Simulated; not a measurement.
# LuCo8Fe4, r2SCAN: a self-consistent calculation at fixed positions

Program: an electronic-structure code (development build), plane waves with its own PAW datasets. The cell is a known structure type with other elements put in, at an estimated volume. It was generated, and needn't be a real material.

## Input

Lengths are in Å, energies in eV and positions fractional. Keys for the starting density, mixing and convergence are left out.

```yaml
crystal:
  lattice:
    - [0.0, 0.0, 4.767234]
    - [4.12333, -4.12333, 2.383617]
    - [4.12333, 4.12333, -2.383617]
  atoms:
    - { symbol: Lu, position: [0.0, 0.0, 0.0] }
    - { symbol: Co, position: [0.5, 0.7807, 0.7807] }
    - { symbol: Co, position: [0.2807, 0.2193, 0.7807] }
    - { symbol: Co, position: [0.5, 0.2193, 0.2193] }
    - { symbol: Co, position: [0.7193, 0.7807, 0.2193] }
    - { symbol: Co, position: [0.0, 0.34049, 0.34049] }
    - { symbol: Co, position: [0.34049, 0.65951, 0.34049] }
    - { symbol: Co, position: [0.0, 0.65951, 0.65951] }
    - { symbol: Co, position: [0.65951, 0.34049, 0.65951] }
    - { symbol: Fe, position: [0.5, 0.0, 0.5] }
    - { symbol: Fe, position: [0.5, 0.5, 0.0] }
    - { symbol: Fe, position: [0.0, 0.0, 0.5] }
    - { symbol: Fe, position: [0.0, 0.5, 0.0] }
kpoints:
  mp_grid: { grid: [4, 3, 3], shift: [0.0, 0.0, 0.0] }
magnetization:
  spin_polarized: false
scf:
  occupations: { method: fermi_dirac }
  lower_state_search: "off"
hamiltonian:
  pseudopotentials: { kind: paw }
  xc: r2scan
basis:
  ecutwfc: 500
```

## Result

- Free energy: -73731.9814 eV per cell, -5671.6909 eV per atom (its zero depends on the PAW datasets)
- Energy extrapolated to zero smearing: -73731.4577 eV per cell
- Valence electrons: 225
- k-points at the start of the run: 14
- Spin: not polarised

Electrons near each atom are the smooth valence density's integral over a sphere (radii in Å: Lu 1.40, Co 1.39, Fe 1.40). The spheres may overlap, only waves up to 11 Å⁻¹ are summed, and the values aren't ionic charges.

| Atom | Electrons |
|---|---|
| Lu 1 | 23.00 |
| Co 2 | 16.96 |
| Co 3 | 16.97 |
| Co 4 | 16.96 |
| Co 5 | 16.97 |
| Co 6 | 16.69 |
| Co 7 | 16.70 |
| Co 8 | 16.69 |
| Co 9 | 16.70 |
| Fe 10 | 16.19 |
| Fe 11 | 16.19 |
| Fe 12 | 16.19 |
| Fe 13 | 16.19 |

Long-wave Fourier components of the smooth valence density, as its integral over the cell times exp(-iG·r), in electrons:

| h k l | d, Å | Re | Im |
|---|---|---|---|
| 0 0 1 | 5.831 | 0.65 | 0.00 |
| 0 1 0 | 5.831 | 0.65 | 0.00 |
| 1 0 0 | 4.127 | -0.90 | 0.00 |
| 1 0 -1 | 4.127 | -0.90 | 0.00 |
| 1 1 0 | 4.127 | -0.90 | 0.00 |
| 1 1 -1 | 4.127 | -0.90 | 0.00 |
| 0 1 1 | 4.123 | -14.2 | 0.00 |
| 0 1 -1 | 4.123 | -14.2 | 0.00 |
| 1 0 1 | 2.917 | 11.3 | 0.00 |
| 1 0 -2 | 2.917 | 11.3 | 0.00 |
| 1 1 1 | 2.917 | 11.3 | 0.00 |
| 1 1 -2 | 2.917 | 11.3 | 0.00 |
| 1 2 0 | 2.917 | 11.3 | 0.00 |
| 1 2 -1 | 2.917 | 11.3 | 0.00 |

This state isn't known to be the ground state.
